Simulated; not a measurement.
# CdEr, r2SCANh: a self-consistent calculation at fixed positions

Program: an electronic-structure code (development build), plane waves with its own PAW datasets. The cell is a known structure type with other elements put in, then strained and with its atoms displaced. It was generated, and needn't be a real material.

## Input

Lengths are in Å, energies in eV and positions fractional. Keys for the starting density, mixing and convergence are left out.

```yaml
crystal:
  lattice:
    - [3.621988, 0.008755, -0.008459]
    - [0.008755, 3.632422, 0.008099]
    - [-0.008459, 0.008099, 3.642683]
  atoms:
    - { symbol: Cd, position: [0.450678, 0.525033, 0.516154] }
    - { symbol: Er, position: [0.969373, 0.996198, 0.984786] }
kpoints:
  mp_grid: { grid: [4, 3, 3], shift: [0, 0, 0] }
magnetization:
  spin_polarized: false
scf:
  occupations: { method: fermi_dirac }
hamiltonian:
  pseudopotentials: { kind: paw }
  xc: r2scanh
basis:
  ecutwfc: 500
```

## Result

The hybrid ran on the mesh above. Its free energy and density were then corrected to a 5×5×5 mesh, by adding the change that an r2SCAN run showed between the two meshes.

- Free energy: -20362.7538 eV per cell, -10181.3769 eV per atom (its zero depends on the PAW datasets)
- Valence electrons: 42
- k-points at the start of the run: 19
- Spin: not polarised

Electrons near each atom are the smooth valence density's integral over a sphere (radii in Å: Cd 1.40, Er 1.40). The spheres may overlap, only waves up to 11 Å⁻¹ are summed, and the values aren't ionic charges.

| Atom | Electrons |
|---|---|
| Cd 1 | 18.92 |
| Er 2 | 20.03 |

Long-wave Fourier components of the smooth valence density, as the integral over the cell of the density times exp(-iG·r), in electrons:

| h k l | d, Å | Re | Im |
|---|---|---|---|
| 0 0 1 | 3.643 | 1.13 | 3.09 |
| 0 1 0 | 3.632 | 1.27 | 2.77 |
| 1 0 0 | 3.622 | 1.52 | -1.51 |
| 0 1 1 | 2.578 | 24.6 | -1.50 |
| 1 0 -1 | 2.574 | 24.0 | 6.05 |
| 1 1 0 | 2.571 | 24.6 | 4.62 |
| 0 1 -1 | 2.566 | 24.9 | -1.60 |
| 1 0 1 | 2.562 | 24.1 | 6.16 |
| 1 -1 0 | 2.559 | 23.5 | 7.54 |
| 1 1 -1 | 2.101 | 1.52 | -1.12 |
| 1 1 1 | 2.100 | 0.77 | 2.88 |
| 1 -1 -1 | 2.100 | 2.79 | -4.43 |
| 1 -1 1 | 2.087 | 1.54 | -0.60 |
| 0 0 2 | 1.821 | 17.0 | 0.10 |

A later search on this cell and these settings reached a state 50 meV per atom lower, so the state above isn't the ground state. Spin polarisation was switched off, and a magnetic state may lie much lower.
